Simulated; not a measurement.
# Li2Mn2Pt4, a composed functional: a self-consistent calculation at fixed positions

Program: an electronic-structure code (development build), plane waves with its own PAW datasets. The cell is a known structure type with other elements put in, at an estimated volume. It was generated, and needn't be a real material.

## Input

Lengths are in Å, energies in eV and positions fractional. Keys for the starting density, mixing and convergence are left out.

```yaml
crystal:
  lattice:
    - [5.199123, 0.0, 0.0]
    - [0.0, 6.538118, 0.0]
    - [0.0, 0.0, 3.191766]
  atoms:
    - { symbol: Li, position: [0.25, 0.1161, 0.25] }
    - { symbol: Li, position: [0.75, 0.8839, 0.75] }
    - { symbol: Mn, position: [0.25, 0.63477, 0.25] }
    - { symbol: Mn, position: [0.75, 0.36523, 0.75] }
    - { symbol: Pt, position: [0.75, 0.1423, 0.25] }
    - { symbol: Pt, position: [0.25, 0.8577, 0.75] }
    - { symbol: Pt, position: [0.75, 0.5993, 0.25] }
    - { symbol: Pt, position: [0.25, 0.4007, 0.75] }
kpoints:
  mp_grid: { grid: [2, 2, 4], shift: [0, 0, 0] }
magnetization:
  spin_polarized: false
scf:
  occupations: { method: fermi_dirac }
hamiltonian:
  pseudopotentials: { kind: paw }
  xc:
    exchange: pbe
    correlation: pbe
    exx: [{ coeff: 0.395, omega: 0.509 }, { coeff: 0.136 }]
basis:
  ecutwfc: 420
```

## Result

The hybrid ran on the mesh above. Its free energy and density were then corrected to a 4×3×6 mesh, by adding the change that a PBE run showed between the two meshes.

- Free energy: -58293.5671 eV per cell, -7286.6959 eV per atom (its zero depends on the PAW datasets)
- Valence electrons: 108
- k-points at the start of the run: 12
- Spin: not polarised

Electrons near each atom are the smooth valence density's integral over a sphere (radii in Å: Li 1.40, Mn 1.40, Pt 1.40). The spheres may overlap, only waves up to 11 Å⁻¹ are summed, and the values aren't ionic charges.

| Atom | Electrons |
|---|---|
| Li 1 | 3.57 |
| Li 2 | 3.57 |
| Mn 3 | 16.03 |
| Mn 4 | 16.03 |
| Pt 5 | 17.42 |
| Pt 6 | 17.42 |
| Pt 7 | 17.37 |
| Pt 8 | 17.37 |

Long-wave Fourier components of the smooth valence density, as its integral over the cell times exp(-iG·r), in electrons:

| h k l | d, Å | Re | Im |
|---|---|---|---|
| 0 1 0 | 6.538 | -20.2 | 0.00 |
| 1 1 0 | 4.069 | 20.5 | 0.00 |
| 1 -1 0 | 4.069 | -20.5 | 0.00 |
| 0 2 0 | 3.269 | 0.11 | 0.00 |
| 0 1 1 | 2.868 | 8.62 | 0.00 |
| 0 1 -1 | 2.868 | -8.62 | 0.00 |
| 1 2 0 | 2.768 | 15.7 | 0.00 |
| 1 -2 0 | 2.768 | -15.7 | 0.00 |
| 1 0 1 | 2.720 | 16.4 | 0.00 |
| 1 0 -1 | 2.720 | -16.4 | 0.00 |
| 2 0 0 | 2.600 | -59.4 | 0.00 |
| 1 1 1 | 2.511 | 6.31 | 0.00 |
| 1 1 -1 | 2.511 | -6.31 | 0.00 |
| 1 -1 1 | 2.511 | 6.31 | 0.00 |

This state isn't known to be the ground state.
